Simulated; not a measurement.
# ScB2, HSE06: a self-consistent calculation at fixed positions

Program: an electronic-structure code (development build), plane waves with its own PAW datasets. The cell is strained, with displaced atoms. It was generated, and needn't be a real material.

## Input

Lengths are in Å, energies in eV and positions fractional. Keys for the starting density, mixing and convergence are left out.

```yaml
crystal:
  lattice:
    - [1.590078, 2.725571, 0.00309]
    - [-1.595749, 2.728845, -0.0366]
    - [0.044352, -0.02162, 3.501924]
  atoms:
    - { symbol: Sc, position: [0.003002, 0.002947, 0.972419] }
    - { symbol: B, position: [0.343287, 0.333689, 0.495648] }
    - { symbol: B, position: [0.684416, 0.670446, 0.492174] }
kpoints:
  mp_grid: { grid: [4, 4, 3], shift: [0, 0, 0] }
magnetization:
  spin_polarized: false
scf:
  occupations: { method: methfessel_paxton, width: 0.0628 }
hamiltonian:
  pseudopotentials: { kind: paw }
  xc: hse06
basis:
  ecutwfc: 420
```

## Result

The hybrid ran on the mesh above. Its free energy and density were then corrected to a 7×6×5 mesh, by adding the change that a PBE run showed between the two meshes.

- Free energy: -2450.6144 eV per cell, -816.8715 eV per atom (its zero depends on the PAW datasets)
- Valence electrons: 17
- k-points at the start of the run: 26
- Spin: not polarised

Electrons near each atom are the smooth valence density's integral over a sphere (radii in Å: Sc 1.40, B 1.15). The spheres may overlap, only waves up to 11 Å⁻¹ are summed, and the values aren't ionic charges.

| Atom | Electrons |
|---|---|
| Sc 1 | 9.86 |
| B 2 | 3.17 |
| B 3 | 3.17 |

Long-wave Fourier components of the smooth valence density, as its integral over the cell times exp(-iG·r), in electrons:

| h k l | d, Å | Re | Im |
|---|---|---|---|
| 0 0 1 | 3.501 | 3.56 | 1.13 |
| 0 1 0 | 2.753 | 4.58 | -0.09 |
| 1 0 0 | 2.748 | 4.62 | 0.00 |
| 1 1 0 | 2.727 | 4.48 | -0.08 |
| 0 1 -1 | 2.194 | 5.18 | -0.90 |
| 1 0 1 | 2.178 | 5.16 | 0.65 |
| 1 1 -1 | 2.164 | 5.15 | -1.04 |
| 1 0 -1 | 2.146 | 4.97 | -0.92 |
| 1 1 1 | 2.139 | 5.08 | 0.54 |
| 0 1 1 | 2.135 | 5.00 | 0.68 |
| 0 0 2 | 1.750 | 3.56 | 1.13 |
| 1 -1 0 | 1.593 | 2.85 | -0.01 |
| 1 2 0 | 1.580 | 2.77 | -0.17 |
| 2 1 0 | 1.578 | 2.75 | -0.17 |

This state isn't known to be the ground state.
